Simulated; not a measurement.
# N6Ir2Ca2, LDA: a self-consistent calculation at fixed positions

Program: an electronic-structure code (development build), plane waves with its own PAW datasets. The cell is a known structure type with other elements put in, at an estimated volume. It was generated, and needn't be a real material.

## Input

Lengths are in Å, energies in eV and positions fractional. Keys for the starting density, mixing and convergence are left out.

```yaml
crystal:
  lattice:
    - [3.16950532, 0.0, 0.0]
    - [1.58475266, -4.96589456, 0.0]
    - [0.0, 0.0, -7.34982538]
  atoms:
    - { symbol: "N", position: [0.6296, 0.7408, 0.9447] }
    - { symbol: "N", position: [0.3704, 0.2592, 0.4447] }
    - { symbol: "N", position: [0.3704, 0.2592, 0.0553] }
    - { symbol: "N", position: [0.6296, 0.7408, 0.5553] }
    - { symbol: "N", position: [0.9331, 0.1338, 0.75] }
    - { symbol: "N", position: [0.0669, 0.8662, 0.25] }
    - { symbol: Ir, position: [0.0, 0.0, 0.0] }
    - { symbol: Ir, position: [0.0, 0.0, 0.5] }
    - { symbol: Ca, position: [0.2498, 0.5004, 0.75] }
    - { symbol: Ca, position: [0.7502, 0.4996, 0.25] }
kpoints:
  mp_grid: { grid: [6, 4, 3], shift: [0.0, 0.5, 0.5] }
magnetization:
  spin_polarized: false
scf:
  occupations: { method: fermi_dirac }
  lower_state_search: "off"
hamiltonian:
  pseudopotentials: { kind: paw }
  xc: lda
basis:
  ecutwfc: 420
```

## Result

- Free energy: -29113.6287 eV per cell, -2911.3629 eV per atom (its zero depends on the PAW datasets)
- Energy extrapolated to zero smearing: -29113.4850 eV per cell
- Valence electrons: 84
- k-points at the start of the run: 24
- Spin: not polarised

Electrons near each atom are the smooth valence density's integral over a sphere (radii in Å: N 1.02, Ir 1.40, Ca 1.40). The spheres may overlap, only waves up to 11 Å⁻¹ are summed, and the values aren't ionic charges.

| Atom | Electrons |
|---|---|
| N 1 | 4.73 |
| N 2 | 4.73 |
| N 3 | 4.73 |
| N 4 | 4.73 |
| N 5 | 4.89 |
| N 6 | 4.89 |
| Ir 7 | 16.52 |
| Ir 8 | 16.52 |
| Ca 9 | 8.75 |
| Ca 10 | 8.75 |

Long-wave Fourier components of the smooth valence density, as its integral over the cell times exp(-iG·r), in electrons:

| h k l | d, Å | Re | Im |
|---|---|---|---|
| 0 1 0 | 4.966 | 16.3 | 0.00 |
| 0 1 1 | 4.115 | 0.42 | 0.00 |
| 0 1 -1 | 4.115 | -0.42 | 0.00 |
| 0 0 2 | 3.675 | 14.0 | 0.00 |
| 1 0 0 | 3.019 | 16.5 | 0.00 |
| 1 1 0 | 3.019 | 16.5 | 0.00 |
| 0 1 2 | 2.954 | 25.3 | 0.00 |
| 0 1 -2 | 2.954 | 25.3 | 0.00 |
| 1 0 1 | 2.793 | 4.83 | 0.00 |
| 1 0 -1 | 2.793 | -4.83 | 0.00 |
| 1 1 1 | 2.793 | -4.83 | 0.00 |
| 1 1 -1 | 2.793 | 4.83 | 0.00 |
| 0 2 0 | 2.483 | 13.6 | 0.00 |
| 0 2 1 | 2.352 | 5.59 | 0.00 |

This state isn't known to be the ground state.
